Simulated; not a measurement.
# Y8Tl4, a composed functional: a self-consistent calculation at fixed positions

Program: an electronic-structure code (development build), plane waves with its own PAW datasets. The cell is a known structure type with other elements put in, at an estimated volume. It was generated, and needn't be a real material.

## Input

Lengths are in Å, energies in eV and positions fractional. Keys for the starting density, mixing and convergence are left out.

```yaml
crystal:
  lattice:
    - [7.476156, 0.0, 0.0]
    - [0.0, 5.459241, 0.0]
    - [0.0, 0.0, 10.173663]
  atoms:
    - { symbol: "Y", position: [0.1693, 0.25, 0.0672] }
    - { symbol: "Y", position: [0.3307, 0.75, 0.5672] }
    - { symbol: "Y", position: [0.6693, 0.25, 0.4328] }
    - { symbol: "Y", position: [0.8307, 0.75, 0.9328] }
    - { symbol: "Y", position: [0.0318, 0.25, 0.6991] }
    - { symbol: "Y", position: [0.4682, 0.75, 0.1991] }
    - { symbol: "Y", position: [0.5318, 0.25, 0.8009] }
    - { symbol: "Y", position: [0.9682, 0.75, 0.3009] }
    - { symbol: Tl, position: [0.2271, 0.25, 0.3888] }
    - { symbol: Tl, position: [0.2729, 0.75, 0.8888] }
    - { symbol: Tl, position: [0.7271, 0.25, 0.1112] }
    - { symbol: Tl, position: [0.7729, 0.75, 0.6112] }
kpoints:
  mp_grid: { grid: [3, 4, 2], shift: [0.5, 0.5, 0.5] }
magnetization:
  spin_polarized: false
scf:
  occupations: { method: fermi_dirac, width: 0.1021 }
  lower_state_search: "off"
hamiltonian:
  pseudopotentials: { kind: paw }
  xc: { exchange: { rpw86: 0.2, pbe: 0.8 }, correlation: pbe }
basis:
  ecutwfc: 420
```

## Result

- Free energy: -76695.9091 eV per cell, -6391.3258 eV per atom (its zero depends on the PAW datasets)
- Energy extrapolated to zero smearing: -76695.6350 eV per cell
- Valence electrons: 140
- k-points at the start of the run: 4
- Spin: not polarised

Electrons near each atom are the smooth valence density's integral over a sphere (radii in Å: Y 1.40, Tl 1.40). The spheres may overlap, only waves up to 11 Å⁻¹ are summed, and the values aren't ionic charges.

| Atom | Electrons |
|---|---|
| Y 1 | 8.72 |
| Y 2 | 8.72 |
| Y 3 | 8.72 |
| Y 4 | 8.72 |
| Y 5 | 8.70 |
| Y 6 | 8.70 |
| Y 7 | 8.70 |
| Y 8 | 8.70 |
| Tl 9 | 11.33 |
| Tl 10 | 11.33 |
| Tl 11 | 11.33 |
| Tl 12 | 11.33 |

Long-wave Fourier components of the smooth valence density, as its integral over the cell times exp(-iG·r), in electrons:

| h k l | d, Å | Re | Im |
|---|---|---|---|
| 1 0 1 | 6.024 | -0.07 | 0.00 |
| 1 0 -1 | 6.024 | -0.07 | 0.00 |
| 0 0 2 | 5.087 | 2.63 | 0.00 |
| 0 1 1 | 4.810 | -8.86 | 0.00 |
| 0 1 -1 | 4.810 | 8.86 | 0.00 |
| 1 0 2 | 4.206 | 14.2 | 0.00 |
| 1 0 -2 | 4.206 | -14.2 | 0.00 |
| 1 1 1 | 4.045 | 7.22 | 0.00 |
| 1 1 -1 | 4.045 | 7.22 | 0.00 |
| 1 -1 1 | 4.045 | -7.22 | 0.00 |
| 1 -1 -1 | 4.045 | -7.22 | 0.00 |
| 2 0 0 | 3.738 | -22.6 | 0.00 |
| 2 0 1 | 3.509 | -5.54 | 0.00 |
| 2 0 -1 | 3.509 | 5.54 | 0.00 |

This state isn't known to be the ground state.
